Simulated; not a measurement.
# BrLi3, r2SCAN: a self-consistent calculation at fixed positions

Program: an electronic-structure code (development build), plane waves with its own PAW datasets. The cell is a known structure type with other elements put in, at an estimated volume. It was generated, and needn't be a real material.

## Input

Lengths are in Å, energies in eV and positions fractional. Keys for the starting density, mixing and convergence are left out.

```yaml
crystal:
  lattice:
    - [0.0, 3.316845, 3.316845]
    - [3.316845, 0.0, 3.316845]
    - [3.316845, 3.316845, 0.0]
  atoms:
    - { symbol: Br, position: [0.0, 0.0, 0.0] }
    - { symbol: Li, position: [0.5, 0.5, 0.5] }
    - { symbol: Li, position: [0.25, 0.25, 0.25] }
    - { symbol: Li, position: [0.75, 0.75, 0.75] }
kpoints:
  mp_grid: { grid: [5, 5, 5], shift: [0.0, 0.0, 0.0] }
magnetization:
  spin_polarized: false
scf:
  occupations: { method: fermi_dirac }
  lower_state_search: "off"
hamiltonian:
  pseudopotentials: { kind: paw }
  xc: r2scan
basis:
  ecutwfc: 500
```

## Result

- Free energy: -3409.3670 eV per cell, -852.3418 eV per atom (its zero depends on the PAW datasets)
- Energy extrapolated to zero smearing: -3409.3618 eV per cell
- Valence electrons: 16
- k-points at the start of the run: 10
- Spin: not polarised

Electrons near each atom are the smooth valence density's integral over a sphere (radii in Å: Br 1.40, Li 1.40). The spheres may overlap, only waves up to 11 Å⁻¹ are summed, and the values aren't ionic charges.

| Atom | Electrons |
|---|---|
| Br 1 | 6.02 |
| Li 2 | 2.55 |
| Li 3 | 2.54 |
| Li 4 | 2.54 |

Long-wave Fourier components of the smooth valence density, as its integral over the cell times exp(-iG·r), in electrons:

| h k l | d, Å | Re | Im |
|---|---|---|---|
| 0 0 1 | 3.830 | 1.94 | 0.00 |
| 0 1 0 | 3.830 | 1.94 | 0.00 |
| 1 0 0 | 3.830 | 1.94 | 0.00 |
| 1 1 1 | 3.830 | 1.94 | 0.00 |
| 0 1 1 | 3.317 | 1.46 | 0.00 |
| 1 0 1 | 3.317 | 1.46 | 0.00 |
| 1 1 0 | 3.317 | 1.46 | 0.00 |
| 0 1 -1 | 2.345 | 6.29 | 0.00 |
| 1 0 -1 | 2.345 | 6.29 | 0.00 |
| 1 1 2 | 2.345 | 6.29 | 0.00 |
| 1 2 1 | 2.345 | 6.29 | 0.00 |
| 1 -1 0 | 2.345 | 6.29 | 0.00 |
| 2 1 1 | 2.345 | 6.29 | 0.00 |
| 0 1 2 | 2.000 | -0.73 | 0.00 |

This state isn't known to be the ground state.
